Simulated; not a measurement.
# Pt4Si4Tm2, r2SCAN: a self-consistent calculation at fixed positions

Program: an electronic-structure code (development build), plane waves with its own PAW datasets. The cell matches entry 1538202 of the Crystallography Open Database, at 1.044 times its volume per atom.

## Input

Lengths are in Å, energies in eV and positions fractional. Keys for the starting density, mixing and convergence are left out.

```yaml
crystal:
  lattice:
    - [-2.08949799, 2.08949799, 5.00074515]
    - [4.17899598, -4.17899598, 10.0014903]
    - [2.08949799, 2.08949799, -5.00074515]
  atoms:
    - { symbol: Pt, position: [0.75, 0.125, 0.5], spin: 0.0 }
    - { symbol: Pt, position: [0.75, 0.625, 0.5], spin: 0.0 }
    - { symbol: Pt, position: [0.25, 0.375, 0.5], spin: 0.0 }
    - { symbol: Pt, position: [0.25, 0.875, 0.5], spin: 0.0 }
    - { symbol: Si, position: [0.37, 0.185, 0.0], spin: 0.0 }
    - { symbol: Si, position: [0.37, 0.685, 0.0], spin: 0.0 }
    - { symbol: Si, position: [0.63, 0.315, 0.0], spin: 0.0 }
    - { symbol: Si, position: [0.63, 0.815, 0.0], spin: 0.0 }
    - { symbol: Tm, position: [0.0, 0.0, 0.0], spin: 2.0 }
    - { symbol: Tm, position: [0.0, 0.5, 0.0], spin: -2.0 }
kpoints:
  mp_grid: { grid: [5, 3, 6], shift: [0.0, 0.5, 0.0] }
magnetization:
  spin_polarized: true
scf:
  occupations: { method: methfessel_paxton, width: 0.0501 }
hamiltonian:
  pseudopotentials: { kind: paw }
  xc: r2scan
basis:
  ecutwfc: 500
```

## Result

- Free energy: -78559.2454 eV per cell, -7855.9245 eV per atom (its zero depends on the PAW datasets)
- Energy extrapolated to zero smearing: -78559.2450 eV per cell
- Valence electrons: 134
- k-points at the start of the run: 46
- Spin: collinear
- Total spin moment of the cell: about 0.0 μB

Electrons near each atom are the smooth valence density's integral over a sphere (radii in Å: Pt 1.40, Si 1.40, Tm 1.40). The spheres may overlap, only waves up to 11 Å⁻¹ are summed, and the values aren't ionic charges. The spin moments are the program's own, from other spheres that don't overlap.

| Atom | Electrons | Spin moment, μB |
|---|---|---|
| Pt 1 | 17.34 | 0.00 |
| Pt 2 | 17.34 | 0.00 |
| Pt 3 | 17.34 | 0.00 |
| Pt 4 | 17.34 | 0.00 |
| Si 5 | 3.83 | 0.00 |
| Si 6 | 3.83 | 0.00 |
| Si 7 | 3.83 | 0.00 |
| Si 8 | 3.83 | 0.00 |
| Tm 9 | 20.72 | 1.57 |
| Tm 10 | 20.72 | -1.57 |

Long-wave Fourier components of the smooth valence density, as its integral over the cell times exp(-iG·r), in electrons:

| h k l | d, Å | Re | Im |
|---|---|---|---|
| 1 2 -1 | 5.001 | -21.1 | 0.00 |
| 1 0 0 | 3.856 | 30.4 | 0.00 |
| 1 0 -1 | 3.856 | 30.5 | 0.00 |
| 0 2 0 | 3.856 | 30.5 | 0.00 |
| 0 2 -1 | 3.856 | 30.4 | 0.00 |
| 0 0 1 | 2.955 | -7.98 | 0.00 |
| 1 -2 0 | 2.955 | -7.98 | 0.00 |
| 2 2 -1 | 2.606 | 30.6 | 0.00 |
| 1 4 -2 | 2.606 | 30.6 | 0.00 |
| 1 4 -1 | 2.606 | 30.6 | 0.00 |
| 2 2 -2 | 2.606 | 30.6 | 0.00 |
| 1 2 0 | 2.544 | 64.5 | 0.00 |
| 2 0 -1 | 2.544 | 64.5 | 0.00 |
| 0 4 -1 | 2.544 | 64.5 | 0.00 |

This state isn't known to be the ground state. An open f shell has many self-consistent states, and a run often ends in a higher one.
